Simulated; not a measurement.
# Pd4Sb4Se4, a composed functional: a self-consistent calculation at fixed positions

Program: an electronic-structure code (development build), plane waves with its own PAW datasets. The cell is strained, with displaced atoms. It was generated, and needn't be a real material.

## Input

Lengths are in Å, energies in eV and positions fractional. Keys for the starting density, mixing and convergence are left out.

```yaml
crystal:
  lattice:
    - [6.293035, 0.020061, 0.026898]
    - [0.020061, 6.301829, -0.000726]
    - [0.026898, -0.000726, 6.222537]
  atoms:
    - { symbol: Pd, position: [0.995245, 0.993508, 0.980874] }
    - { symbol: Pd, position: [0.510214, 0.003623, 0.496619] }
    - { symbol: Pd, position: [0.510014, 0.502886, 0.015649] }
    - { symbol: Pd, position: [0.009537, 0.493743, 0.496194] }
    - { symbol: Sb, position: [0.624702, 0.613627, 0.618645] }
    - { symbol: Sb, position: [0.886217, 0.365681, 0.131307] }
    - { symbol: Sb, position: [0.126841, 0.875282, 0.37815] }
    - { symbol: Sb, position: [0.374198, 0.124015, 0.88305] }
    - { symbol: Se, position: [0.378896, 0.382798, 0.386259] }
    - { symbol: Se, position: [0.115435, 0.618485, 0.885278] }
    - { symbol: Se, position: [0.884459, 0.125823, 0.614979] }
    - { symbol: Se, position: [0.612524, 0.88026, 0.123011] }
kpoints:
  mp_grid: { grid: [3, 3, 3], shift: [0.5, 0.5, 0.5] }
magnetization:
  spin_polarized: false
scf:
  occupations: { method: fermi_dirac }
  lower_state_search: "off"
hamiltonian:
  pseudopotentials: { kind: paw }
  xc: { exchange: { rpw86: 0.33, pbe: 0.67 }, correlation: pbe }
basis:
  ecutwfc: 420
```

## Result

- Free energy: -75879.6209 eV per cell, -6323.3017 eV per atom (its zero depends on the PAW datasets)
- Energy extrapolated to zero smearing: -75879.5123 eV per cell
- Valence electrons: 196
- k-points at the start of the run: 14
- Spin: not polarised

Electrons near each atom are the smooth valence density's integral over a sphere (radii in Å: Pd 1.40, Sb 1.40, Se 1.40). The spheres may overlap, only waves up to 11 Å⁻¹ are summed, and the values aren't ionic charges.

| Atom | Electrons |
|---|---|
| Pd 1 | 17.50 |
| Pd 2 | 17.47 |
| Pd 3 | 17.46 |
| Pd 4 | 17.56 |
| Sb 5 | 13.14 |
| Sb 6 | 13.18 |
| Sb 7 | 13.12 |
| Sb 8 | 13.14 |
| Se 9 | 15.15 |
| Se 10 | 15.07 |
| Se 11 | 15.12 |
| Se 12 | 15.11 |

Long-wave Fourier components of the smooth valence density, as its integral over the cell times exp(-iG·r), in electrons:

| h k l | d, Å | Re | Im |
|---|---|---|---|
| 0 1 0 | 6.302 | -0.62 | -1.50 |
| 1 0 0 | 6.293 | 0.73 | 0.17 |
| 0 0 1 | 6.222 | -1.16 | -1.85 |
| 1 1 0 | 4.467 | 0.30 | 3.13 |
| 1 0 1 | 4.444 | -0.01 | 6.84 |
| 1 -1 0 | 4.439 | -0.76 | 5.38 |
| 0 1 -1 | 4.428 | 0.98 | 3.39 |
| 0 1 1 | 4.427 | 1.68 | 7.76 |
| 1 0 -1 | 4.406 | 0.25 | -6.49 |
| 1 1 1 | 3.639 | 17.3 | 1.78 |
| 1 -1 1 | 3.624 | 20.8 | -1.57 |
| 1 1 -1 | 3.619 | 18.6 | -3.52 |
| 1 -1 -1 | 3.603 | 16.8 | -2.93 |
| 0 2 0 | 3.151 | 51.3 | 0.92 |

This state isn't known to be the ground state.
